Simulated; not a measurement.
# S2ScTl, PBE: a self-consistent calculation at fixed positions

Program: an electronic-structure code (development build), plane waves with its own PAW datasets. The cell is a crystal's, with a point defect. It was generated, and needn't be a real material.

## Input

Lengths are in Å, energies in eV and positions fractional. Keys for the starting density, mixing and convergence are left out.

```yaml
crystal:
  lattice:
    - [3.733215, -0.006026, 0.010149]
    - [-1.871826, 3.35059, 0.037345]
    - [0.022761, -2.138656, 6.940527]
  atoms:
    - { symbol: S, position: [0.008372, 0.994923, 0.994892] }
    - { symbol: Sc, position: [0.541344, 0.026036, 0.485866] }
    - { symbol: Tl, position: [0.224938, 0.473163, 0.690947] }
    - { symbol: S, position: [0.759396, 0.511977, 0.296846] }
kpoints:
  mp_grid: { grid: [6, 6, 3], shift: [0.0, 0.0, 0.0] }
magnetization:
  spin_polarized: false
scf:
  occupations: { method: fermi_dirac }
  lower_state_search: "off"
hamiltonian:
  pseudopotentials: { kind: paw }
  xc: pbe
basis:
  ecutwfc: 420
```

## Result

- Free energy: -15384.1193 eV per cell, -3846.0298 eV per atom (its zero depends on the PAW datasets)
- Energy extrapolated to zero smearing: -15384.0954 eV per cell
- Valence electrons: 36
- k-points at the start of the run: 56
- Spin: not polarised

Electrons near each atom are the smooth valence density's integral over a sphere (radii in Å: S 1.32, Sc 1.40, Tl 1.40). The spheres may overlap, only waves up to 11 Å⁻¹ are summed, and the values aren't ionic charges.

| Atom | Electrons |
|---|---|
| S 1 | 4.95 |
| Sc 2 | 9.87 |
| Tl 3 | 11.47 |
| S 4 | 5.30 |

Long-wave Fourier components of the smooth valence density, as its integral over the cell times exp(-iG·r), in electrons:

| h k l | d, Å | Re | Im |
|---|---|---|---|
| 0 0 1 | 6.967 | -9.97 | 4.90 |
| 0 0 2 | 3.483 | 1.86 | -1.97 |
| 0 1 -1 | 3.291 | -1.36 | 6.10 |
| 1 -1 0 | 3.230 | -3.61 | 4.83 |
| 1 0 0 | 3.226 | -2.21 | -2.75 |
| 0 1 0 | 3.212 | -0.79 | -2.01 |
| 1 -1 1 | 3.109 | -0.15 | -1.90 |
| 1 0 -1 | 3.093 | -0.88 | -1.65 |
| 0 1 -2 | 2.785 | 15.0 | -4.38 |
| 1 0 1 | 2.785 | 15.6 | 1.39 |
| 1 -1 -1 | 2.779 | 15.9 | -3.03 |
| 0 1 1 | 2.646 | 0.27 | -2.54 |
| 1 -1 2 | 2.563 | 1.32 | -3.08 |
| 1 0 -2 | 2.547 | 1.01 | 5.19 |

This state isn't known to be the ground state.
